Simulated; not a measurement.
# Se4I4As4, a composed functional: a self-consistent calculation at fixed positions

Program: an electronic-structure code (development build), plane waves with its own PAW datasets. The cell is a known structure type with other elements put in, at an estimated volume, with no exact symmetry. It was generated, and needn't be a real material.

## Input

Lengths are in Å, energies in eV and positions fractional. Keys for the starting density, mixing and convergence are left out.

```yaml
crystal:
  lattice:
    - [8.79024825, 0.00375919, 0.05123833]
    - [0.00178156, 4.1375391, 0.02230363]
    - [-0.59956675, 0.05164634, 9.55047897]
  atoms:
    - { symbol: Se, position: [0.100226, 0.081941, 0.229068] }
    - { symbol: Se, position: [0.411781, 0.578657, 0.323483] }
    - { symbol: Se, position: [0.888747, 0.914904, 0.830624] }
    - { symbol: Se, position: [0.583056, 0.476112, 0.649538] }
    - { symbol: I, position: [0.282155, 0.522676, 0.912283] }
    - { symbol: I, position: [0.233303, 0.98202, 0.625749] }
    - { symbol: I, position: [0.735876, 0.426993, 0.071499] }
    - { symbol: I, position: [0.803378, 0.994775, 0.449534] }
    - { symbol: As, position: [0.346438, 0.112939, 0.142242] }
    - { symbol: As, position: [0.128565, 0.641295, 0.364046] }
    - { symbol: As, position: [0.649452, 0.869971, 0.864812] }
    - { symbol: As, position: [0.890188, 0.268621, 0.627386] }
kpoints:
  mp_grid: { grid: [2, 4, 2], shift: [0.0, 0.0, 0.0] }
magnetization:
  spin_polarized: false
scf:
  occupations: { method: fermi_dirac }
  lower_state_search: "off"
hamiltonian:
  pseudopotentials: { kind: paw }
  xc:
    exchange: { pbe: { weight: 1.0, kappa: 1.245, mu: 0.2375 } }
    correlation: pbe
basis:
  ecutwfc: 420
```

## Result

- Free energy: -71555.8248 eV per cell, -5962.9854 eV per atom (its zero depends on the PAW datasets)
- Energy extrapolated to zero smearing: -71555.8169 eV per cell
- Valence electrons: 192
- k-points at the start of the run: 12
- Spin: not polarised

Electrons near each atom are the smooth valence density's integral over a sphere (radii in Å: Se 1.40, I 1.40, As 1.40). The spheres may overlap, only waves up to 11 Å⁻¹ are summed, and the values aren't ionic charges.

| Atom | Electrons |
|---|---|
| Se 1 | 15.24 |
| Se 2 | 14.87 |
| Se 3 | 15.27 |
| Se 4 | 14.79 |
| I 5 | 15.06 |
| I 6 | 15.05 |
| I 7 | 15.08 |
| I 8 | 15.36 |
| As 9 | 13.82 |
| As 10 | 14.00 |
| As 11 | 14.02 |
| As 12 | 14.27 |

Long-wave Fourier components of the smooth valence density, as its integral over the cell times exp(-iG·r), in electrons:

| h k l | d, Å | Re | Im |
|---|---|---|---|
| 0 0 1 | 9.553 | -5.73 | 3.90 |
| 1 0 0 | 8.776 | 4.30 | -1.58 |
| 1 0 -1 | 6.654 | 17.6 | 3.24 |
| 1 0 1 | 6.287 | -43.3 | -0.68 |
| 0 0 2 | 4.777 | -13.3 | 1.76 |
| 2 0 0 | 4.388 | -35.0 | 8.63 |
| 1 0 -2 | 4.299 | -3.73 | 13.0 |
| 0 1 0 | 4.137 | 7.56 | 0.74 |
| 1 0 2 | 4.099 | -1.84 | 24.5 |
| 2 0 -1 | 4.076 | -10.6 | 7.38 |
| 2 0 1 | 3.904 | -16.7 | -3.68 |
| 0 1 1 | 3.812 | -10.9 | 4.22 |
| 0 1 -1 | 3.782 | 1.22 | -6.23 |
| 1 1 0 | 3.744 | 34.6 | -2.33 |

This state isn't known to be the ground state.
